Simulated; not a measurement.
# IrK2Cl6, PBE: a self-consistent calculation at fixed positions

Program: an electronic-structure code (development build), plane waves with its own PAW datasets. The cell is a known structure type with other elements put in, at an estimated volume. It was generated, and needn't be a real material.

## Input

Lengths are in Å, energies in eV and positions fractional. Keys for the starting density, mixing and convergence are left out.

```yaml
crystal:
  lattice:
    - [0.0, 4.95582546, 4.95582546]
    - [4.95582546, 0.0, 4.95582546]
    - [4.95582546, 4.95582546, 0.0]
  atoms:
    - { symbol: Ir, position: [0.0, 0.0, 0.0], spin: 5.0 }
    - { symbol: K, position: [0.25, 0.25, 0.25] }
    - { symbol: K, position: [0.75, 0.75, 0.75] }
    - { symbol: Cl, position: [0.764252097, 0.235747903, 0.235747903] }
    - { symbol: Cl, position: [0.235747903, 0.764252097, 0.764252097] }
    - { symbol: Cl, position: [0.235747903, 0.764252097, 0.235747903] }
    - { symbol: Cl, position: [0.764252097, 0.235747903, 0.764252097] }
    - { symbol: Cl, position: [0.235747903, 0.235747903, 0.764252097] }
    - { symbol: Cl, position: [0.764252097, 0.764252097, 0.235747903] }
kpoints:
  mp_grid: { grid: [3, 3, 3], shift: [0.0, 0.0, 0.0] }
magnetization:
  spin_polarized: true
scf:
  occupations: { method: gaussian, width: 0.0257 }
hamiltonian:
  pseudopotentials: { kind: paw }
  xc: pbe
basis:
  ecutwfc: 420
```

## Result

- Free energy: -21498.5546 eV per cell, -2388.7283 eV per atom (its zero depends on the PAW datasets)
- Energy extrapolated to zero smearing: -21498.5520 eV per cell
- Valence electrons: 77
- k-points at the start of the run: 4
- Spin: collinear
- Total spin moment of the cell: about 1.0 μB

Electrons near each atom are the smooth valence density's integral over a sphere (radii in Å: Ir 1.40, K 1.40, Cl 1.28). The spheres may overlap, only waves up to 11 Å⁻¹ are summed, and the values aren't ionic charges. The spin moments are the program's own, from other spheres that don't overlap.

| Atom | Electrons | Spin moment, μB |
|---|---|---|
| Ir 1 | 16.04 | 0.51 |
| K 2 | 7.78 | 0.00 |
| K 3 | 7.78 | 0.00 |
| Cl 4 | 6.23 | 0.04 |
| Cl 5 | 6.23 | 0.04 |
| Cl 6 | 6.23 | 0.04 |
| Cl 7 | 6.23 | 0.04 |
| Cl 8 | 6.23 | 0.04 |
| Cl 9 | 6.23 | 0.04 |

Long-wave Fourier components of the smooth valence density, as its integral over the cell times exp(-iG·r), in electrons:

| h k l | d, Å | Re | Im |
|---|---|---|---|
| 0 0 1 | 5.723 | 17.4 | 0.00 |
| 0 1 0 | 5.723 | 17.4 | 0.00 |
| 1 0 0 | 5.723 | 17.4 | 0.00 |
| 1 1 1 | 5.723 | 17.4 | 0.00 |
| 0 1 1 | 4.956 | 10.8 | 0.00 |
| 1 0 1 | 4.956 | 10.8 | 0.00 |
| 1 1 0 | 4.956 | 10.8 | 0.00 |
| 0 1 -1 | 3.504 | 14.2 | 0.00 |
| 1 0 -1 | 3.504 | 14.2 | 0.00 |
| 1 1 2 | 3.504 | 14.2 | 0.00 |
| 1 2 1 | 3.504 | 14.2 | 0.00 |
| 1 -1 0 | 3.504 | 14.2 | 0.00 |
| 2 1 1 | 3.504 | 14.2 | 0.00 |
| 0 1 2 | 2.989 | 9.17 | 0.00 |

This state isn't known to be the ground state.
